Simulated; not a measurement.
# Cl2N2Zr2, PBE: a self-consistent calculation at fixed positions

Program: an electronic-structure code (development build), plane waves with its own PAW datasets. The cell is strained, with displaced atoms. It was generated, and needn't be a real material.

## Input

Lengths are in Å, energies in eV and positions fractional. Keys for the starting density, mixing and convergence are left out.

```yaml
crystal:
  lattice:
    - [1.759809, 3.178557, -0.0265]
    - [-1.6929, 3.139927, 0.081042]
    - [-0.297551, -2.025565, 9.680403]
  atoms:
    - { symbol: Cl, position: [0.366228, 0.391332, 0.15443] }
    - { symbol: Cl, position: [0.615267, 0.604169, 0.839038] }
    - { symbol: "N", position: [0.198035, 0.206725, 0.612299] }
    - { symbol: "N", position: [0.803845, 0.792755, 0.388457] }
    - { symbol: Zr, position: [0.103626, 0.114671, 0.356734] }
    - { symbol: Zr, position: [0.882568, 0.871348, 0.642527] }
kpoints:
  mp_grid: { grid: [6, 6, 2], shift: [0.5, 0.0, 0.0] }
magnetization:
  spin_polarized: false
scf:
  occupations: { method: fermi_dirac }
  lower_state_search: "off"
hamiltonian:
  pseudopotentials: { kind: paw }
  xc: pbe
basis:
  ecutwfc: 420
```

## Result

- Free energy: -11304.7294 eV per cell, -1884.1216 eV per atom (its zero depends on the PAW datasets)
- Energy extrapolated to zero smearing: -11304.7293 eV per cell
- Valence electrons: 48
- k-points at the start of the run: 36
- Spin: not polarised

Electrons near each atom are the smooth valence density's integral over a sphere (radii in Å: Cl 1.28, N 1.02, Zr 1.40). The spheres may overlap, only waves up to 11 Å⁻¹ are summed, and the values aren't ionic charges.

| Atom | Electrons |
|---|---|
| Cl 1 | 6.20 |
| Cl 2 | 6.22 |
| N 3 | 5.06 |
| N 4 | 5.06 |
| Zr 5 | 10.28 |
| Zr 6 | 10.32 |

Long-wave Fourier components of the smooth valence density, as the integral over the cell of the density times exp(-iG·r), in electrons:

| h k l | d, Å | Re | Im |
|---|---|---|---|
| 0 0 1 | 9.684 | -13.8 | 0.14 |
| 0 0 2 | 4.842 | -6.70 | -0.22 |
| 0 0 3 | 3.228 | 7.65 | -0.42 |
| 1 1 -1 | 3.134 | 4.92 | 0.42 |
| 1 1 0 | 3.098 | -3.79 | 0.22 |
| 1 0 0 | 3.025 | 6.39 | 0.09 |
| 1 0 -1 | 3.017 | -4.50 | 0.10 |
| 0 1 0 | 3.001 | 4.86 | 0.30 |
| 0 1 -1 | 2.901 | -4.09 | 0.02 |
| 1 1 -2 | 2.877 | -14.5 | -1.12 |
| 0 1 1 | 2.832 | -14.1 | -0.71 |
| 1 1 1 | 2.796 | 3.27 | -0.35 |
| 1 0 1 | 2.773 | -14.2 | -0.97 |
| 1 0 -2 | 2.755 | 3.85 | -0.24 |

This state isn't known to be the ground state.
